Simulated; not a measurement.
# MnCl2, r2SCANh: a self-consistent calculation at fixed positions

Program: an electronic-structure code (development build), plane waves with its own PAW datasets. The cell matches entry 9009130 of the Crystallography Open Database, at 0.961 times its volume per atom.

## Input

Lengths are in Å, energies in eV and positions fractional. Keys for the starting density, mixing and convergence are left out.

```yaml
crystal:
  lattice:
    - [1.81841911, 1.04986817, 5.74566172]
    - [-1.81841911, 1.04986817, 5.74566172]
    - [0.0, -2.09972647, 5.74566172]
  atoms:
    - { symbol: Mn, position: [0.0, 0.0, 0.0], spin: 4.5 }
    - { symbol: Cl, position: [0.25, 0.25, 0.25], spin: 0.0 }
    - { symbol: Cl, position: [0.75, 0.75, 0.75], spin: 0.0 }
kpoints:
  mp_grid: { grid: [4, 4, 4], shift: [0, 0, 0] }
magnetization:
  spin_polarized: true
scf:
  occupations: { method: fermi_dirac }
hamiltonian:
  pseudopotentials: { kind: paw }
  xc: r2scanh
basis:
  ecutwfc: 500
```

## Result

The hybrid ran on the mesh above. Its free energy and density were then corrected to a 6×6×6 mesh, by adding the change that an r2SCAN run showed between the two meshes.

- Free energy: -6075.4341 eV per cell, -2025.1447 eV per atom (its zero depends on the PAW datasets)
- Valence electrons: 29
- k-points at the start of the run: 13
- Spin: collinear
- Total spin moment of the cell: about 5.0 μB

Electrons near each atom are the smooth valence density's integral over a sphere (radii in Å: Mn 1.40, Cl 1.28). The spheres may overlap, only waves up to 11 Å⁻¹ are summed, and the values aren't ionic charges. The spin moments are the program's own, from other spheres that don't overlap.

| Atom | Electrons | Spin moment, μB |
|---|---|---|
| Mn 1 | 13.85 | 4.50 |
| Cl 2 | 6.28 | 0.09 |
| Cl 3 | 6.28 | 0.09 |

Long-wave Fourier components of the smooth valence density, as its integral over the cell times exp(-iG·r), in electrons:

| h k l | d, Å | Re | Im |
|---|---|---|---|
| 1 1 1 | 5.746 | 13.1 | 0.00 |
| 0 0 1 | 3.098 | 10.4 | 0.00 |
| 0 1 0 | 3.098 | 10.4 | 0.00 |
| 1 0 0 | 3.098 | 10.4 | 0.00 |
| 1 1 0 | 2.958 | 3.31 | 0.00 |
| 0 1 1 | 2.958 | 3.31 | 0.00 |
| 1 0 1 | 2.958 | 3.31 | 0.00 |
| 2 2 2 | 2.873 | 3.50 | 0.00 |
| 1 1 2 | 2.543 | 14.6 | 0.00 |
| 1 2 1 | 2.543 | 14.6 | 0.00 |
| 2 1 1 | 2.543 | 14.6 | 0.00 |
| 1 2 2 | 2.325 | 8.58 | 0.00 |
| 2 1 2 | 2.325 | 8.58 | 0.00 |
| 2 2 1 | 2.325 | 8.58 | 0.00 |

This state isn't known to be the ground state.
